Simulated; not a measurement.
# FeF6Rb2Y, PBE +U: a self-consistent calculation at fixed positions

Program: an electronic-structure code (development build), plane waves with its own PAW datasets. The cell is a known structure type with other elements put in, then strained and with its atoms displaced. It was generated, and needn't be a real material.

## Input

Lengths are in Å, energies in eV and positions fractional. Keys for the starting density, mixing and convergence are left out.

```yaml
crystal:
  lattice:
    - [-0.108921, 4.206734, 4.359621]
    - [4.394999, -0.096627, 4.347328]
    - [4.419226, 4.218667, -0.120854]
  atoms:
    - { symbol: Fe, position: [0.008346, 0.999736, 0.994684] }
    - { symbol: F, position: [0.776928, 0.240408, 0.232679] }
    - { symbol: F, position: [0.237485, 0.77223, 0.23354] }
    - { symbol: F, position: [0.225773, 0.772551, 0.76957] }
    - { symbol: F, position: [0.774164, 0.224348, 0.781081] }
    - { symbol: F, position: [0.22139, 0.230222, 0.768631] }
    - { symbol: F, position: [0.767663, 0.768163, 0.23104] }
    - { symbol: Rb, position: [0.242835, 0.253671, 0.256451] }
    - { symbol: Rb, position: [0.74445, 0.740913, 0.757194] }
    - { symbol: "Y", position: [0.500746, 0.511737, 0.492659] }
kpoints:
  mp_grid: { grid: [4, 4, 4], shift: [0.0, 0.0, 0.0] }
magnetization:
  spin_polarized: false
scf:
  occupations: { method: tetrahedron }
  lower_state_search: "off"
hamiltonian:
  pseudopotentials: { kind: paw }
  xc: pbe
  hubbard:
    projectors: all-electron-ortho-atomic
    sites: [{ species: Fe, l: d, u_eff: 4.85 }]
basis:
  ecutwfc: 420
```

## Result

- Free energy: -19720.6964 eV per cell, -1972.0696 eV per atom (its zero depends on the PAW datasets)
- Valence electrons: 87
- k-points at the start of the run: 36
- Spin: not polarised

Electrons near each atom are the smooth valence density's integral over a sphere (radii in Å: Fe 1.40, F 0.96, Rb 1.40, Y 1.40). The spheres may overlap, only waves up to 11 Å⁻¹ are summed, and the values aren't ionic charges.

| Atom | Electrons |
|---|---|
| Fe 1 | 15.92 |
| F 2 | 6.69 |
| F 3 | 6.73 |
| F 4 | 6.70 |
| F 5 | 6.73 |
| F 6 | 6.71 |
| F 7 | 6.70 |
| Rb 8 | 7.47 |
| Rb 9 | 7.47 |
| Y 10 | 8.80 |

Eigenvalues of the Hubbard occupation matrices (for one spin):

- Fe 1 3d: 0.11 0.18 0.99 0.99 0.99

Long-wave Fourier components of the smooth valence density, as its integral over the cell times exp(-iG·r), in electrons:

| h k l | d, Å | Re | Im |
|---|---|---|---|
| 0 0 1 | 5.111 | 11.0 | 0.00 |
| 1 0 0 | 5.091 | 11.5 | -0.68 |
| 0 1 0 | 5.079 | 10.3 | 0.55 |
| 1 1 1 | 4.928 | 10.6 | -0.06 |
| 0 1 1 | 4.459 | 21.5 | 0.81 |
| 1 1 0 | 4.411 | 21.6 | -3.38 |
| 1 0 1 | 4.259 | 21.7 | 1.34 |
| 1 0 -1 | 3.185 | 15.7 | -0.81 |
| 1 -1 0 | 3.111 | 15.3 | 0.45 |
| 0 1 -1 | 3.104 | 15.3 | -1.56 |
| 1 2 1 | 3.090 | 14.8 | -0.59 |
| 1 1 2 | 3.050 | 14.7 | 2.45 |
| 2 1 1 | 3.026 | 14.7 | -0.88 |
| 1 -1 -1 | 2.706 | 4.50 | -1.18 |

This state isn't known to be the ground state.
